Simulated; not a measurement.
# Ca2Ni2Ga4, r2SCAN: a self-consistent calculation at fixed positions

Program: an electronic-structure code (development build), plane waves with its own PAW datasets. The cell is strained, with displaced atoms. It was generated, and needn't be a real material.

## Input

Lengths are in Å, energies in eV and positions fractional. Keys for the starting density, mixing and convergence are left out.

```yaml
crystal:
  lattice:
    - [4.025816, 0.01428, -0.004878]
    - [1.994672, -5.15777, -0.022274]
    - [0.008367, -0.026637, -6.902592]
  atoms:
    - { symbol: Ca, position: [0.427327, 0.117911, 0.213996] }
    - { symbol: Ca, position: [0.59298, 0.907754, 0.740284] }
    - { symbol: Ni, position: [0.319666, 0.423569, 0.74158] }
    - { symbol: Ni, position: [0.706756, 0.561902, 0.242978] }
    - { symbol: Ga, position: [0.214534, 0.660252, 0.451239] }
    - { symbol: Ga, position: [0.825557, 0.340406, 0.934679] }
    - { symbol: Ga, position: [0.868891, 0.357027, 0.55757] }
    - { symbol: Ga, position: [0.153222, 0.672452, 0.060039] }
kpoints:
  mp_grid: { grid: [5, 4, 3], shift: [0.0, 0.0, 0.0] }
magnetization:
  spin_polarized: false
scf:
  occupations: { method: tetrahedron }
  lower_state_search: "off"
hamiltonian:
  pseudopotentials: { kind: paw }
  xc: r2scan
basis:
  ecutwfc: 500
```

## Result

- Free energy: -30498.8747 eV per cell, -3812.3593 eV per atom (its zero depends on the PAW datasets)
- Valence electrons: 108
- k-points at the start of the run: 31
- Spin: not polarised

Electrons near each atom are the smooth valence density's integral over a sphere (radii in Å: Ca 1.40, Ni 1.38, Ga 1.40). The spheres may overlap, only waves up to 11 Å⁻¹ are summed, and the values aren't ionic charges.

| Atom | Electrons |
|---|---|
| Ca 1 | 8.49 |
| Ca 2 | 8.51 |
| Ni 3 | 17.98 |
| Ni 4 | 17.90 |
| Ga 5 | 12.26 |
| Ga 6 | 12.28 |
| Ga 7 | 12.31 |
| Ga 8 | 12.19 |

Long-wave Fourier components of the smooth valence density, as its integral over the cell times exp(-iG·r), in electrons:

| h k l | d, Å | Re | Im |
|---|---|---|---|
| 0 0 1 | 6.902 | 0.77 | 1.19 |
| 0 1 0 | 5.165 | -41.6 | -1.19 |
| 0 1 1 | 4.151 | 19.8 | -0.60 |
| 0 1 -1 | 4.120 | -14.5 | -1.30 |
| 1 0 0 | 3.760 | -2.19 | -0.17 |
| 1 1 0 | 3.742 | 3.22 | -0.62 |
| 0 0 2 | 3.451 | -11.6 | -6.74 |
| 1 0 -1 | 3.303 | -8.95 | 3.93 |
| 1 0 1 | 3.301 | 9.44 | 2.78 |
| 1 1 1 | 3.297 | -15.3 | 1.19 |
| 1 1 -1 | 3.283 | 14.8 | 2.27 |
| 0 1 2 | 2.880 | 2.31 | 3.36 |
| 0 1 -2 | 2.859 | 1.29 | 2.62 |
| 1 -1 0 | 2.626 | -18.8 | -0.76 |

This state isn't known to be the ground state.
